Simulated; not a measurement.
# P2O8Yb2, r2SCAN: a self-consistent calculation at fixed positions

Program: an electronic-structure code (development build), plane waves with its own PAW datasets. The cell matches entry 1529050 of the Crystallography Open Database, at 1.009 times its volume per atom.

## Input

Lengths are in Å, energies in eV and positions fractional. Keys for the starting density, mixing and convergence are left out.

```yaml
crystal:
  lattice:
    - [0.0, 4.505034, 0.0]
    - [4.505034, 0.0, 0.0]
    - [2.252517, 2.252517, -5.192174]
  atoms:
    - { symbol: P, position: [0.375, 0.125, 0.75] }
    - { symbol: P, position: [0.625, 0.875, 0.25] }
    - { symbol: O, position: [0.1554, 0.8286, 0.84] }
    - { symbol: O, position: [0.3286, 0.0046, 0.34] }
    - { symbol: O, position: [0.5046, 0.3314, 0.84] }
    - { symbol: O, position: [0.8314, 0.6554, 0.34] }
    - { symbol: O, position: [0.8446, 0.1714, 0.16] }
    - { symbol: O, position: [0.6714, 0.9954, 0.66] }
    - { symbol: O, position: [0.4954, 0.6686, 0.16] }
    - { symbol: O, position: [0.1686, 0.3446, 0.66] }
    - { symbol: Yb, position: [0.875, 0.625, 0.75] }
    - { symbol: Yb, position: [0.125, 0.375, 0.25] }
kpoints:
  mp_grid: { grid: [4, 4, 4], shift: [0.0, 0.0, 0.5] }
magnetization:
  spin_polarized: false
scf:
  occupations: { method: cold, width: 0.0672 }
  lower_state_search: standard
hamiltonian:
  pseudopotentials: { kind: paw }
  xc: r2scan
basis:
  ecutwfc: 500
```

## Result

- Free energy: -33679.9941 eV per cell, -2806.6662 eV per atom (its zero depends on the PAW datasets)
- Energy extrapolated to zero smearing: -33679.9963 eV per cell
- Valence electrons: 106
- k-points at the start of the run: 12
- Spin: not polarised

Electrons near each atom are the smooth valence density's integral over a sphere (radii in Å: P 1.39, O 0.95, Yb 1.40). The spheres may overlap, only waves up to 11 Å⁻¹ are summed, and the values aren't ionic charges.

| Atom | Electrons |
|---|---|
| P 1 | 11.70 |
| P 2 | 11.70 |
| O 3 | 6.20 |
| O 4 | 6.20 |
| O 5 | 6.20 |
| O 6 | 6.20 |
| O 7 | 6.20 |
| O 8 | 6.20 |
| O 9 | 6.20 |
| O 10 | 6.20 |
| Yb 11 | 23.33 |
| Yb 12 | 23.33 |

Long-wave Fourier components of the smooth valence density, as its integral over the cell times exp(-iG·r), in electrons:

| h k l | d, Å | Re | Im |
|---|---|---|---|
| 0 1 0 | 4.133 | -18.9 | 0.00 |
| 0 1 1 | 4.133 | -18.9 | 0.00 |
| 1 0 0 | 4.133 | 18.9 | 0.00 |
| 1 0 1 | 4.133 | -18.9 | 0.00 |
| 0 1 2 | 2.745 | 12.3 | 0.00 |
| 0 1 -1 | 2.745 | 12.3 | 0.00 |
| 1 0 2 | 2.745 | -12.3 | 0.00 |
| 1 0 -1 | 2.745 | 12.3 | 0.00 |
| 1 1 0 | 2.715 | -33.0 | 0.00 |
| 1 1 2 | 2.715 | 33.0 | 0.00 |
| 1 -1 1 | 2.715 | 33.0 | 0.00 |
| 1 -1 -1 | 2.715 | -33.0 | 0.00 |
| 0 0 2 | 2.596 | -46.4 | 0.00 |
| 0 2 1 | 2.252 | 4.82 | 0.00 |

This state isn't known to be the ground state.
